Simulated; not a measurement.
# Br2Hf2S2, r2SCAN50: a self-consistent calculation at fixed positions

Program: an electronic-structure code (development build), plane waves with its own PAW datasets. The cell is a known structure type with other elements put in, at an estimated volume. It was generated, and needn't be a real material.

## Input

Lengths are in Å, energies in eV and positions fractional. Keys for the starting density, mixing and convergence are left out.

```yaml
crystal:
  lattice:
    - [3.86946, 0.0, 0.0]
    - [0.0, 3.86946, 0.0]
    - [0.0, 0.0, 8.510668]
  atoms:
    - { symbol: Br, position: [0.0, 0.0, 0.0] }
    - { symbol: Br, position: [0.5, 0.5, 0.0] }
    - { symbol: Hf, position: [0.0, 0.5, 0.275] }
    - { symbol: Hf, position: [0.5, 0.0, 0.725] }
    - { symbol: S, position: [0.0, 0.5, 0.617] }
    - { symbol: S, position: [0.5, 0.0, 0.383] }
kpoints:
  mp_grid: { grid: [3, 3, 1], shift: [0, 0, 0] }
magnetization:
  spin_polarized: false
scf:
  occupations: { method: fermi_dirac }
hamiltonian:
  pseudopotentials: { kind: paw }
  xc: r2scan50
basis:
  ecutwfc: 500
```

## Result

The hybrid ran on the mesh above. Its free energy and density were then corrected to a 5×5×2 mesh, by adding the change that an r2SCAN run showed between the two meshes.

- Free energy: -38844.7096 eV per cell, -6474.1183 eV per atom (its zero depends on the PAW datasets)
- Valence electrons: 78
- k-points at the start of the run: 3
- Spin: not polarised

Electrons near each atom are the smooth valence density's integral over a sphere (radii in Å: Br 1.40, Hf 1.40, S 1.32). The spheres may overlap, only waves up to 11 Å⁻¹ are summed, and the values aren't ionic charges.

| Atom | Electrons |
|---|---|
| Br 1 | 6.40 |
| Br 2 | 6.40 |
| Hf 3 | 23.45 |
| Hf 4 | 23.45 |
| S 5 | 5.32 |
| S 6 | 5.32 |

Long-wave Fourier components of the smooth valence density, as its integral over the cell times exp(-iG·r), in electrons:

| h k l | d, Å | Re | Im |
|---|---|---|---|
| 0 0 1 | 8.511 | -3.11 | 0.00 |
| 0 0 2 | 4.255 | -29.2 | 0.00 |
| 0 1 1 | 3.522 | 0.00 | 32.8 |
| 0 1 -1 | 3.522 | 0.00 | -32.8 |
| 1 0 1 | 3.522 | 0.00 | -32.8 |
| 1 0 -1 | 3.522 | 0.00 | 32.8 |
| 0 1 2 | 2.863 | 0.00 | -5.54 |
| 0 1 -2 | 2.863 | 0.00 | 5.54 |
| 1 0 2 | 2.863 | 0.00 | 5.54 |
| 1 0 -2 | 2.863 | 0.00 | -5.54 |
| 0 0 3 | 2.837 | 23.3 | 0.00 |
| 1 1 0 | 2.736 | -31.7 | 0.00 |
| 1 -1 0 | 2.736 | -31.7 | 0.00 |
| 1 1 1 | 2.605 | 12.0 | 0.00 |

This state isn't known to be the ground state.
